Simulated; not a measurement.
# V4Zr2, PBE +U with spin-orbit coupling: a self-consistent calculation at fixed positions

Program: an electronic-structure code (development build), plane waves with its own PAW datasets. The cell is strained, with displaced atoms. It was generated, and needn't be a real material.

## Input

Lengths are in Å, energies in eV and positions fractional. Keys for the starting density, mixing and convergence are left out.

```yaml
crystal:
  lattice:
    - [0.009703, 3.706203, 3.689183]
    - [3.695299, 0.006496, 3.692389]
    - [3.699402, 3.713512, 0.002393]
  atoms:
    - { symbol: V, position: [0.621394, 0.647169, 0.616655] }
    - { symbol: V, position: [0.145504, 0.617202, 0.621585] }
    - { symbol: V, position: [0.627933, 0.609918, 0.132176] }
    - { symbol: V, position: [0.64361, 0.115465, 0.627679] }
    - { symbol: Zr, position: [0.997244, 0.972902, 0.032391] }
    - { symbol: Zr, position: [0.201705, 0.268313, 0.261275] }
kpoints:
  mp_grid: { grid: [4, 4, 4], shift: [0.0, 0.0, 0.5] }
magnetization:
  noncollinear: true
  spin_orbit: true
scf:
  occupations: { method: cold, width: 0.0325 }
hamiltonian:
  pseudopotentials: { kind: paw_fr }
  xc: pbe
  hubbard:
    projectors: all-electron-ortho-atomic
    sites: [{ species: V, l: d, u_eff: 1.61 }]
basis:
  ecutwfc: 420
```

## Result

- Free energy: -20011.1162 eV per cell, -3335.1860 eV per atom (its zero depends on the PAW datasets)
- Energy extrapolated to zero smearing: -20011.1162 eV per cell
- Valence electrons: 76
- k-points at the start of the run: 32
- Spin: spinor wavefunctions, with every site's spin moment under 0.01 μB

Electrons near each atom are the smooth valence density's integral over a sphere (radii in Å: V 1.40, Zr 1.40). The spheres may overlap, only waves up to 11 Å⁻¹ are summed, and the values aren't ionic charges.

| Atom | Electrons |
|---|---|
| V 1 | 12.39 |
| V 2 | 12.40 |
| V 3 | 12.40 |
| V 4 | 12.39 |
| Zr 5 | 10.13 |
| Zr 6 | 10.15 |

Eigenvalues of the Hubbard occupation matrices (spin and orbital together):

- V 1 3d: 0.34 0.34 0.35 0.35 0.40 0.40 0.45 0.45 0.46 0.46
- V 2 3d: 0.34 0.34 0.35 0.35 0.38 0.38 0.46 0.46 0.48 0.48
- V 3 3d: 0.34 0.34 0.35 0.35 0.39 0.39 0.46 0.46 0.47 0.47
- V 4 3d: 0.34 0.34 0.35 0.35 0.39 0.39 0.46 0.46 0.47 0.47

Long-wave Fourier components of the smooth valence density, as its integral over the cell times exp(-iG·r), in electrons:

| h k l | d, Å | Re | Im |
|---|---|---|---|
| 1 1 1 | 4.275 | -7.50 | -6.17 |
| 0 0 1 | 4.271 | -7.79 | 3.84 |
| 0 1 0 | 4.265 | -6.84 | 8.04 |
| 1 0 0 | 4.260 | -3.90 | 6.69 |
| 1 0 1 | 3.707 | 1.17 | -3.05 |
| 0 1 1 | 3.692 | -0.93 | 1.16 |
| 1 1 0 | 3.690 | 0.94 | 0.04 |
| 1 1 2 | 2.621 | 9.84 | -1.59 |
| 0 1 -1 | 2.615 | 9.56 | -1.25 |
| 2 1 1 | 2.615 | 9.52 | 2.39 |
| 1 2 1 | 2.612 | 9.97 | 3.22 |
| 1 -1 0 | 2.611 | 9.52 | 4.22 |
| 1 0 -1 | 2.608 | 9.51 | 2.81 |
| 2 1 2 | 2.236 | 14.3 | -13.4 |

A later search on this cell and these settings reached a state 86 meV per atom lower, so the state above isn't the ground state.
